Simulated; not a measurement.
# Re, PBE: a self-consistent calculation at fixed positions

Program: an electronic-structure code (development build), plane waves with its own PAW datasets. The system is an isolated atom, molecule or cluster in a periodic box.

## Input

Lengths are in Å, energies in eV and positions fractional. Keys for the starting density, mixing and convergence are left out.

```yaml
crystal:
  lattice:
    - [7.405988, 0.0, 0.0]
    - [0.0, 7.189634, 0.0]
    - [0.0, 0.0, 7.768184]
  atoms:
    - { symbol: Re, position: [0.5, 0.5, 0.5], spin: 5.0 }
kpoints:
  mp_grid: { grid: [1, 1, 1], shift: [0.0, 0.0, 0.0] }
magnetization:
  spin_polarized: true
scf:
  occupations: { method: fermi_dirac }
hamiltonian:
  pseudopotentials: { kind: paw }
  xc: pbe
basis:
  ecutwfc: 420
```

## Result

- Free energy: -10860.3500 eV per cell, -10860.3500 eV per atom (its zero depends on the PAW datasets)
- Energy extrapolated to zero smearing: -10860.3483 eV per cell
- Valence electrons: 15
- k-points at the start of the run: 1
- Spin: collinear
- Total spin moment of the cell: about 5.0 μB

Electrons near each atom are the smooth valence density's integral over a sphere (radii in Å: Re 1.40). The spheres may overlap, only waves up to 11 Å⁻¹ are summed, and the values aren't ionic charges. The spin moments are the program's own, from other spheres that don't overlap.

| Atom | Electrons | Spin moment, μB |
|---|---|---|
| Re 1 | 12.90 | 5.02 |

Long-wave Fourier components of the smooth valence density, as its integral over the cell times exp(-iG·r), in electrons:

| h k l | d, Å | Re | Im |
|---|---|---|---|
| 0 0 1 | 7.768 | -13.4 | 0.00 |
| 1 0 0 | 7.406 | -13.3 | 0.00 |
| 0 1 0 | 7.190 | -13.2 | 0.00 |
| 1 0 1 | 5.360 | 12.0 | 0.00 |
| 1 0 -1 | 5.360 | 12.0 | 0.00 |
| 0 1 1 | 5.277 | 11.9 | 0.00 |
| 0 1 -1 | 5.277 | 11.9 | 0.00 |
| 1 1 0 | 5.159 | 11.8 | 0.00 |
| 1 -1 0 | 5.159 | 11.8 | 0.00 |
| 1 1 1 | 4.297 | -10.8 | 0.00 |
| 1 1 -1 | 4.297 | -10.8 | 0.00 |
| 1 -1 1 | 4.297 | -10.8 | 0.00 |
| 1 -1 -1 | 4.297 | -10.8 | 0.00 |
| 0 0 2 | 3.884 | 10.2 | 0.00 |

This state isn't known to be the ground state.
